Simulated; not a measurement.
# Co2C2O6, PBE: a self-consistent calculation at fixed positions

Program: an electronic-structure code (development build), plane waves with its own PAW datasets. The cell is strained, with displaced atoms. It was generated, and needn't be a real material.

## Input

Lengths are in Å, energies in eV and positions fractional. Keys for the starting density, mixing and convergence are left out.

```yaml
crystal:
  lattice:
    - [4.7966, 0.010538, -0.024235]
    - [-2.389174, 4.155782, 0.020414]
    - [-0.032013, -2.763781, 5.083684]
  atoms:
    - { symbol: Co, position: [0.990119, 0.992548, 0.982976] }
    - { symbol: Co, position: [0.510126, 0.017892, 0.519376] }
    - { symbol: C, position: [0.241378, 0.489149, 0.749142] }
    - { symbol: C, position: [0.765307, 0.48055, 0.24521] }
    - { symbol: O, position: [0.538646, 0.51378, 0.748077] }
    - { symbol: O, position: [0.23273, 0.758255, 0.732472] }
    - { symbol: O, position: [0.000441, 0.208565, 0.75678] }
    - { symbol: O, position: [0.481267, 0.509319, 0.258547] }
    - { symbol: O, position: [0.74165, 0.220152, 0.261845] }
    - { symbol: O, position: [0.033707, 0.78079, 0.25991] }
  symmetry: { detect: false, time_reversal: true }
kpoints:
  mp_grid: { grid: [5, 5, 4], shift: [0.0, 0.0, 0.0] }
magnetization:
  spin_polarized: true
scf:
  occupations: { method: fermi_dirac }
  lower_state_search: "off"
hamiltonian:
  pseudopotentials: { kind: paw }
  xc: pbe
basis:
  ecutwfc: 420
```

## Result

- Free energy: -14153.6913 eV per cell, -1415.3691 eV per atom (its zero depends on the PAW datasets)
- Energy extrapolated to zero smearing: -14153.6537 eV per cell
- Valence electrons: 78
- k-points at the start of the run: 51
- Spin: collinear
- Total spin moment of the cell: about 0.0 μB

Electrons near each atom are the smooth valence density's integral over a sphere (radii in Å: Co 1.39, C 1.06, O 0.95). The spheres may overlap, only waves up to 11 Å⁻¹ are summed, and the values aren't ionic charges. The spin moments are the program's own, from other spheres that don't overlap.

| Atom | Electrons | Spin moment, μB |
|---|---|---|
| Co 1 | 16.26 | -2.41 |
| Co 2 | 16.15 | 2.48 |
| C 3 | 5.41 | 0.00 |
| C 4 | 5.48 | 0.00 |
| O 5 | 5.85 | -0.01 |
| O 6 | 5.85 | 0.00 |
| O 7 | 5.96 | -0.01 |
| O 8 | 5.74 | 0.00 |
| O 9 | 6.00 | 0.00 |
| O 10 | 5.85 | 0.01 |

Long-wave Fourier components of the smooth valence density, as the integral over the cell of the density times exp(-iG·r), in electrons:

| h k l | d, Å | Re | Im |
|---|---|---|---|
| 0 0 1 | 5.089 | -1.38 | 3.31 |
| 1 -1 0 | 4.014 | 0.77 | -0.62 |
| 0 1 -1 | 4.010 | 0.56 | -1.38 |
| 1 0 0 | 4.010 | 0.69 | 1.28 |
| 1 0 -1 | 3.666 | 15.4 | -0.41 |
| 0 1 0 | 3.660 | 15.7 | -0.42 |
| 1 -1 1 | 3.628 | 16.2 | 3.03 |
| 1 -1 -1 | 2.824 | 33.8 | -0.33 |
| 0 1 -2 | 2.807 | 31.6 | -0.79 |
| 1 0 1 | 2.804 | 33.5 | 0.87 |
| 0 0 2 | 2.545 | -4.41 | 0.43 |
| 1 0 -2 | 2.470 | 0.71 | -3.84 |
| 0 1 1 | 2.466 | 0.01 | 3.50 |
| 1 -1 2 | 2.446 | -0.94 | 5.46 |

This state isn't known to be the ground state.
